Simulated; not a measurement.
# Li4S4Rb3, PBE: a self-consistent calculation at fixed positions

Program: an electronic-structure code (development build), plane waves with its own PAW datasets. The cell is a crystal's, with a point defect. It was generated, and needn't be a real material.

## Input

Lengths are in Å, energies in eV and positions fractional. Keys for the starting density, mixing and convergence are left out.

```yaml
crystal:
  lattice:
    - [9.048094, 0.002457, -0.001262]
    - [0.001228, 4.522582, 0.004277]
    - [-0.001034, 0.007014, 7.418733]
  atoms:
    - { symbol: Li, position: [0.983489, 0.957708, 0.98988] }
    - { symbol: Li, position: [0.500682, 0.97824, 0.008978] }
    - { symbol: Li, position: [0.256104, 0.498786, 0.981615] }
    - { symbol: Li, position: [0.764312, 0.471928, 0.001723] }
    - { symbol: S, position: [0.995426, 0.455388, 0.189264] }
    - { symbol: S, position: [0.521175, 0.482039, 0.166571] }
    - { symbol: S, position: [0.237669, 0.98884, 0.861382] }
    - { symbol: S, position: [0.747361, 0.026957, 0.826244] }
    - { symbol: Rb, position: [0.018876, 0.531216, 0.65639] }
    - { symbol: Rb, position: [0.524654, 0.541462, 0.650831] }
    - { symbol: Rb, position: [0.240673, 0.02207, 0.357242] }
kpoints:
  mp_grid: { grid: [2, 4, 3], shift: [0.0, 0.5, 0.0] }
magnetization:
  spin_polarized: false
scf:
  occupations: { method: fermi_dirac }
  lower_state_search: "off"
hamiltonian:
  pseudopotentials: { kind: paw }
  xc: pbe
basis:
  ecutwfc: 420
```

## Result

- Free energy: -14240.2749 eV per cell, -1294.5704 eV per atom (its zero depends on the PAW datasets)
- Energy extrapolated to zero smearing: -14240.1497 eV per cell
- Valence electrons: 63
- k-points at the start of the run: 12
- Spin: not polarised

Electrons near each atom are the smooth valence density's integral over a sphere (radii in Å: Li 1.40, S 1.32, Rb 1.40). The spheres may overlap, only waves up to 11 Å⁻¹ are summed, and the values aren't ionic charges.

| Atom | Electrons |
|---|---|
| Li 1 | 2.69 |
| Li 2 | 2.67 |
| Li 3 | 2.72 |
| Li 4 | 2.74 |
| S 5 | 5.18 |
| S 6 | 5.18 |
| S 7 | 5.29 |
| S 8 | 5.25 |
| Rb 9 | 7.47 |
| Rb 10 | 7.46 |
| Rb 11 | 7.46 |

Long-wave Fourier components of the smooth valence density, as its integral over the cell times exp(-iG·r), in electrons:

| h k l | d, Å | Re | Im |
|---|---|---|---|
| 1 0 0 | 9.048 | 1.03 | -6.40 |
| 0 0 1 | 7.419 | 7.97 | 6.02 |
| 1 0 -1 | 5.738 | 4.79 | 3.81 |
| 1 0 1 | 5.736 | -5.57 | 3.80 |
| 2 0 0 | 4.524 | 5.49 | -4.74 |
| 0 1 0 | 4.523 | -5.68 | 0.24 |
| 1 1 0 | 4.046 | 0.91 | -6.92 |
| 1 -1 0 | 4.045 | -0.10 | -5.33 |
| 0 1 1 | 3.865 | -0.07 | -1.30 |
| 2 0 -1 | 3.863 | -5.27 | 2.64 |
| 2 0 1 | 3.862 | -1.73 | 1.70 |
| 0 1 -1 | 3.858 | 7.12 | -1.10 |
| 0 0 2 | 3.709 | -4.09 | -3.24 |
| 1 1 1 | 3.555 | -3.83 | 4.14 |

This state isn't known to be the ground state.
